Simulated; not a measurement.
# Pd6Pb4As2, a composed functional: a self-consistent calculation at fixed positions

Program: an electronic-structure code (development build), plane waves with its own PAW datasets. The cell is disordered. It was generated, and needn't be a real material.

## Input

Lengths are in Å, energies in eV and positions fractional. Keys for the starting density, mixing and convergence are left out.

```yaml
crystal:
  lattice:
    - [7.726541, 0.302611, 0.179979]
    - [-0.828453, 6.211248, 0.9175]
    - [-0.59101, -0.568265, 5.394056]
  atoms:
    - { symbol: Pd, position: [0.411126, 0.30899, 0.189065] }
    - { symbol: Pd, position: [0.517803, 0.035462, 0.738112] }
    - { symbol: Pb, position: [0.159526, 0.95192, 0.104228] }
    - { symbol: Pb, position: [0.822695, 0.414345, 0.503459] }
    - { symbol: Pb, position: [0.148136, 0.032378, 0.596023] }
    - { symbol: Pb, position: [0.816578, 0.960404, 0.292817] }
    - { symbol: As, position: [0.777349, 0.757739, 0.850932] }
    - { symbol: As, position: [0.068361, 0.33681, 0.891366] }
    - { symbol: Pd, position: [0.532509, 0.67559, 0.452939] }
    - { symbol: Pd, position: [0.167525, 0.551905, 0.374641] }
    - { symbol: Pd, position: [0.321757, 0.649925, 0.85269] }
    - { symbol: Pd, position: [0.737698, 0.340055, 0.997964] }
kpoints:
  mp_grid: { grid: [3, 3, 4], shift: [0.0, 0.5, 0.5] }
magnetization:
  spin_polarized: false
scf:
  occupations: { method: gaussian, width: 0.013 }
  lower_state_search: "off"
hamiltonian:
  pseudopotentials: { kind: paw }
  xc: { exchange: r2scan, correlation: pbesol }
basis:
  ecutwfc: 500
```

## Result

- Free energy: -99443.0441 eV per cell, -8286.9203 eV per atom (its zero depends on the PAW datasets)
- Energy extrapolated to zero smearing: -99443.0437 eV per cell
- Valence electrons: 194
- k-points at the start of the run: 18
- Spin: not polarised

Electrons near each atom are the smooth valence density's integral over a sphere (radii in Å: Pd 1.40, Pb 1.40, As 1.40). The spheres may overlap, only waves up to 11 Å⁻¹ are summed, and the values aren't ionic charges.

| Atom | Electrons |
|---|---|
| Pd 1 | 17.13 |
| Pd 2 | 17.11 |
| Pb 3 | 12.20 |
| Pb 4 | 12.04 |
| Pb 5 | 12.17 |
| Pb 6 | 12.09 |
| As 7 | 13.92 |
| As 8 | 14.07 |
| Pd 9 | 17.17 |
| Pd 10 | 17.17 |
| Pd 11 | 17.16 |
| Pd 12 | 17.26 |

Long-wave Fourier components of the smooth valence density, as its integral over the cell times exp(-iG·r), in electrons:

| h k l | d, Å | Re | Im |
|---|---|---|---|
| 1 0 0 | 7.676 | -7.89 | -6.56 |
| 0 1 0 | 6.301 | -13.1 | 0.36 |
| 0 0 1 | 5.428 | 7.06 | 5.85 |
| 1 -1 0 | 5.085 | -4.58 | 11.7 |
| 1 1 0 | 4.680 | 4.53 | -5.08 |
| 1 0 -1 | 4.621 | 8.72 | 5.50 |
| 1 0 1 | 4.265 | -1.21 | -2.62 |
| 0 1 1 | 4.213 | -8.22 | -7.51 |
| 0 1 -1 | 4.019 | 9.95 | -27.7 |
| 1 -1 -1 | 3.900 | 4.53 | 7.79 |
| 2 0 0 | 3.838 | -18.7 | -7.23 |
| 1 1 -1 | 3.574 | -17.4 | 24.6 |
| 1 -1 1 | 3.547 | -9.19 | -29.2 |
| 1 1 1 | 3.516 | 28.1 | -8.86 |

This state isn't known to be the ground state.
